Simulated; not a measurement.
# Mn2As2In, PBE: a self-consistent calculation at fixed positions

Program: an electronic-structure code (development build), plane waves with its own PAW datasets. The cell is a known structure type with other elements put in, then strained and with its atoms displaced. It was generated, and needn't be a real material.

## Input

Lengths are in Å, energies in eV and positions fractional. Keys for the starting density, mixing and convergence are left out.

```yaml
crystal:
  lattice:
    - [4.124693, 0.037817, -0.064243]
    - [-2.029596, 3.631783, 0.139431]
    - [-0.103002, 0.198667, 6.994617]
  atoms:
    - { symbol: Mn, position: [0.406918, 0.687655, 0.404683] }
    - { symbol: Mn, position: [0.679463, 0.357123, 0.608557] }
    - { symbol: As, position: [0.477454, 0.670629, 0.784918] }
    - { symbol: As, position: [0.559058, 0.262435, 0.233896] }
    - { symbol: In, position: [0.938209, 0.963174, 0.989165] }
kpoints:
  mp_grid: { grid: [5, 5, 3], shift: [0.5, 0.0, 0.5] }
magnetization:
  spin_polarized: false
scf:
  occupations: { method: fermi_dirac }
  lower_state_search: "off"
hamiltonian:
  pseudopotentials: { kind: paw }
  xc: pbe
basis:
  ecutwfc: 420
```

## Result

- Free energy: -23103.3410 eV per cell, -4620.6682 eV per atom (its zero depends on the PAW datasets)
- Energy extrapolated to zero smearing: -23103.1729 eV per cell
- Valence electrons: 73
- k-points at the start of the run: 38
- Spin: not polarised

Electrons near each atom are the smooth valence density's integral over a sphere (radii in Å: Mn 1.40, As 1.40, In 1.40). The spheres may overlap, only waves up to 11 Å⁻¹ are summed, and the values aren't ionic charges.

| Atom | Electrons |
|---|---|
| Mn 1 | 14.30 |
| Mn 2 | 14.32 |
| As 3 | 14.38 |
| As 4 | 14.08 |
| In 5 | 11.60 |

Long-wave Fourier components of the smooth valence density, as its integral over the cell times exp(-iG·r), in electrons:

| h k l | d, Å | Re | Im |
|---|---|---|---|
| 0 0 1 | 6.983 | -6.41 | 1.44 |
| 0 1 0 | 3.646 | -9.34 | 2.35 |
| 1 0 0 | 3.619 | -28.0 | 9.81 |
| 1 -1 0 | 3.559 | 2.09 | 2.03 |
| 0 0 2 | 3.492 | -5.82 | 3.08 |
| 0 1 1 | 3.312 | 6.67 | -4.50 |
| 1 -1 -1 | 3.244 | 21.4 | -4.19 |
| 1 0 1 | 3.215 | 10.7 | 2.61 |
| 1 0 -1 | 3.211 | 19.6 | -1.81 |
| 0 1 -1 | 3.157 | 23.5 | 6.52 |
| 1 -1 1 | 3.103 | 5.92 | 6.37 |
| 0 1 2 | 2.598 | -12.3 | 6.39 |
| 1 -1 -2 | 2.564 | 26.7 | -1.60 |
| 1 0 2 | 2.515 | 31.8 | -4.34 |

This state isn't known to be the ground state.
